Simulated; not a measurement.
# Zn4Lu2, LDA: a self-consistent calculation at fixed positions

Program: an electronic-structure code (development build), plane waves with its own PAW datasets. The cell is a known structure type with other elements put in, at an estimated volume, with no exact symmetry. It was generated, and needn't be a real material.

## Input

Lengths are in Å, energies in eV and positions fractional. Keys for the starting density, mixing and convergence are left out.

```yaml
crystal:
  lattice:
    - [-0.00536479, 3.89485938, 3.7018745]
    - [3.90403904, 0.00060115, 3.69590856]
    - [3.76521606, 3.75006947, 0.13942413]
  atoms:
    - { symbol: Zn, position: [0.623537, 0.618028, 0.633648] }
    - { symbol: Zn, position: [0.125089, 0.62177, 0.618449] }
    - { symbol: Zn, position: [0.623849, 0.627227, 0.113168] }
    - { symbol: Zn, position: [0.60936, 0.131851, 0.629991] }
    - { symbol: Lu, position: [0.993119, 0.000408, 0.010144] }
    - { symbol: Lu, position: [0.256592, 0.246332, 0.261351] }
kpoints:
  mp_grid: { grid: [4, 4, 4], shift: [0.0, 0.5, 0.0] }
magnetization:
  spin_polarized: false
scf:
  occupations: { method: fermi_dirac }
  lower_state_search: "off"
hamiltonian:
  pseudopotentials: { kind: paw }
  xc: lda
basis:
  ecutwfc: 420
```

## Result

- Free energy: -41972.8917 eV per cell, -6995.4819 eV per atom (its zero depends on the PAW datasets)
- Energy extrapolated to zero smearing: -41972.8268 eV per cell
- Valence electrons: 98
- k-points at the start of the run: 32
- Spin: not polarised

Electrons near each atom are the smooth valence density's integral over a sphere (radii in Å: Zn 1.40, Lu 1.40). The spheres may overlap, only waves up to 11 Å⁻¹ are summed, and the values aren't ionic charges.

| Atom | Electrons |
|---|---|
| Zn 1 | 11.46 |
| Zn 2 | 11.46 |
| Zn 3 | 11.49 |
| Zn 4 | 11.48 |
| Lu 5 | 22.96 |
| Lu 6 | 22.96 |

Long-wave Fourier components of the smooth valence density, as its integral over the cell times exp(-iG·r), in electrons:

| h k l | d, Å | Re | Im |
|---|---|---|---|
| 1 1 1 | 4.396 | 9.28 | 4.70 |
| 1 0 0 | 4.396 | 4.65 | -6.26 |
| 0 1 0 | 4.386 | 6.13 | -7.03 |
| 0 0 1 | 4.178 | 5.54 | -6.59 |
| 0 1 1 | 3.833 | 0.61 | -0.37 |
| 1 0 1 | 3.818 | -0.84 | 1.75 |
| 1 1 0 | 3.625 | -0.28 | 1.15 |
| 1 -1 0 | 2.759 | 32.6 | -1.39 |
| 1 2 1 | 2.684 | 31.8 | -0.60 |
| 2 1 1 | 2.683 | 31.7 | -0.76 |
| 1 1 2 | 2.654 | 31.5 | -3.86 |
| 1 0 -1 | 2.587 | 30.9 | 4.46 |
| 0 1 -1 | 2.578 | 30.9 | 3.77 |
| 0 2 1 | 2.339 | 25.2 | 23.3 |

This state isn't known to be the ground state.
